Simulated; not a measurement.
# CNH5, a composed functional: a self-consistent calculation at fixed positions

Program: an electronic-structure code (development build), plane waves with its own PAW datasets. The system is an isolated atom, molecule or cluster in a periodic box.

## Input

Lengths are in Å, energies in eV and positions fractional. Keys for the starting density, mixing and convergence are left out.

```yaml
crystal:
  lattice:
    - [9.897555, 0.0, 0.0]
    - [0.0, 10.45201, 0.0]
    - [0.0, 0.0, 11.251476]
  atoms:
    - { symbol: C, position: [0.50617339, 0.447825044, 0.471682809], spin: 0.5 }
    - { symbol: "N", position: [0.492856128, 0.575260515, 0.529518594], spin: 0.5 }
    - { symbol: H, position: [0.568776413, 0.38574483, 0.523121871] }
    - { symbol: H, position: [0.559418409, 0.462556594, 0.382907227] }
    - { symbol: H, position: [0.413218307, 0.40391578, 0.453873658] }
    - { symbol: H, position: [0.468340336, 0.550989708, 0.617092773] }
    - { symbol: H, position: [0.586781693, 0.61425517, 0.528893111] }
kpoints:
  mp_grid: { grid: [1, 1, 1], shift: [0.0, 0.0, 0.0] }
magnetization:
  spin_polarized: true
scf:
  occupations: { method: gaussian, width: 0.1973 }
hamiltonian:
  pseudopotentials: { kind: paw }
  xc: { exchange: { slater: 0.73, rpw86: 0.27 }, correlation: pbesol }
basis:
  ecutwfc: 420
total_charge: 1
```

## Result

- Free energy: -687.2011 eV per cell, -98.1716 eV per atom (its zero depends on the PAW datasets)
- Energy extrapolated to zero smearing: -687.2011 eV per cell
- Valence electrons: 13
- k-points at the start of the run: 1
- Spin: collinear
- Total spin moment of the cell: about 1.0 μB

Electrons near each atom are the smooth valence density's integral over a sphere (radii in Å: C 1.06, N 1.02, H 0.66). The spheres may overlap, only waves up to 11 Å⁻¹ are summed, and the values aren't ionic charges. The spin moments are the program's own, from other spheres that don't overlap.

| Atom | Electrons | Spin moment, μB |
|---|---|---|
| C 1 | 4.64 | 0.02 |
| N 2 | 5.17 | 0.21 |
| H 3 | 0.83 | 0.06 |
| H 4 | 0.79 | 0.01 |
| H 5 | 0.89 | 0.02 |
| H 6 | 0.87 | 0.01 |
| H 7 | 0.92 | 0.01 |

Long-wave Fourier components of the smooth valence density, as its integral over the cell times exp(-iG·r), in electrons:

| h k l | d, Å | Re | Im |
|---|---|---|---|
| 0 0 1 | 11.252 | -12.0 | 0.12 |
| 0 1 0 | 10.452 | -11.2 | 0.44 |
| 1 0 0 | 9.898 | -12.1 | 0.37 |
| 0 1 1 | 7.658 | 9.35 | -0.46 |
| 0 1 -1 | 7.658 | 11.4 | -0.39 |
| 1 0 1 | 7.431 | 11.3 | -0.49 |
| 1 0 -1 | 7.431 | 11.1 | -0.17 |
| 1 1 0 | 7.187 | 10.5 | -0.78 |
| 1 -1 0 | 7.187 | 10.5 | 0.20 |
| 1 1 1 | 6.057 | -8.88 | 0.83 |
| 1 1 -1 | 6.057 | -10.5 | 0.61 |
| 1 -1 1 | 6.057 | -10.8 | -0.18 |
| 1 -1 -1 | 6.057 | -8.62 | -0.25 |
| 0 0 2 | 5.626 | 9.52 | -0.31 |

This state isn't known to be the ground state.
